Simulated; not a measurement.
# Sn2Ti2Au, PBEsol: a self-consistent calculation at fixed positions

Program: an electronic-structure code (development build), plane waves with its own PAW datasets. The cell is a crystal's, with a point defect. It was generated, and needn't be a real material.

## Input

Lengths are in Å, energies in eV and positions fractional. Keys for the starting density, mixing and convergence are left out.

```yaml
crystal:
  lattice:
    - [2.178857, 3.773948, -3.5e-05]
    - [-2.178863, 3.773952, 4.8e-05]
    - [-0.000132, 1.2e-05, 6.930701]
  atoms:
    - { symbol: Sn, position: [0.70033, 0.649536, 0.474937] }
    - { symbol: Sn, position: [0.32791, 0.352771, 0.000555] }
    - { symbol: Ti, position: [0.028063, 0.979071, 0.288893], spin: 1, spin_axis: [-0.18336, -0.90929, 0.37359] }
    - { symbol: Ti, position: [0.013933, 0.988407, 0.723824], spin: 1, spin_axis: [0.17067, 0.98339, 0.0617] }
    - { symbol: Au, position: [0.374048, 0.287118, 0.572928] }
kpoints:
  mp_grid: { grid: [5, 5, 3], shift: [0.0, 0.0, 0.0] }
magnetization:
  noncollinear: true
  spin_orbit: false
scf:
  occupations: { method: fermi_dirac }
hamiltonian:
  pseudopotentials: { kind: paw }
  xc: pbesol
basis:
  ecutwfc: 420
```

## Result

- Free energy: -29854.3124 eV per cell, -5970.8625 eV per atom (its zero depends on the PAW datasets)
- Energy extrapolated to zero smearing: -29854.2241 eV per cell
- Valence electrons: 71
- k-points at the start of the run: 38
- Spin: spinor wavefunctions, with every site's spin moment under 0.01 μB

Electrons near each atom are the smooth valence density's integral over a sphere (radii in Å: Sn 1.40, Ti 1.40, Au 1.40). The spheres may overlap, only waves up to 11 Å⁻¹ are summed, and the values aren't ionic charges.

| Atom | Electrons |
|---|---|
| Sn 1 | 12.64 |
| Sn 2 | 12.16 |
| Ti 3 | 10.64 |
| Ti 4 | 10.75 |
| Au 5 | 18.18 |

Long-wave Fourier components of the smooth valence density, as its integral over the cell times exp(-iG·r), in electrons:

| h k l | d, Å | Re | Im |
|---|---|---|---|
| 0 0 1 | 6.931 | -19.6 | 5.78 |
| 1 1 0 | 3.774 | -0.12 | 12.1 |
| 0 1 0 | 3.774 | 2.17 | -11.6 |
| 1 0 0 | 3.774 | -0.41 | -11.3 |
| 0 0 2 | 3.465 | 11.2 | -6.46 |
| 0 1 1 | 3.314 | 6.25 | -3.59 |
| 1 0 -1 | 3.314 | -1.31 | -4.28 |
| 1 1 1 | 3.314 | -1.89 | 3.53 |
| 1 1 -1 | 3.314 | 10.3 | 7.48 |
| 1 0 1 | 3.314 | 7.95 | -10.8 |
| 0 1 -1 | 3.314 | -7.76 | -3.09 |
| 0 1 2 | 2.553 | -30.5 | -5.74 |
| 1 0 -2 | 2.553 | -13.4 | -8.33 |
| 1 1 2 | 2.553 | -12.8 | 10.1 |

This state isn't known to be the ground state.
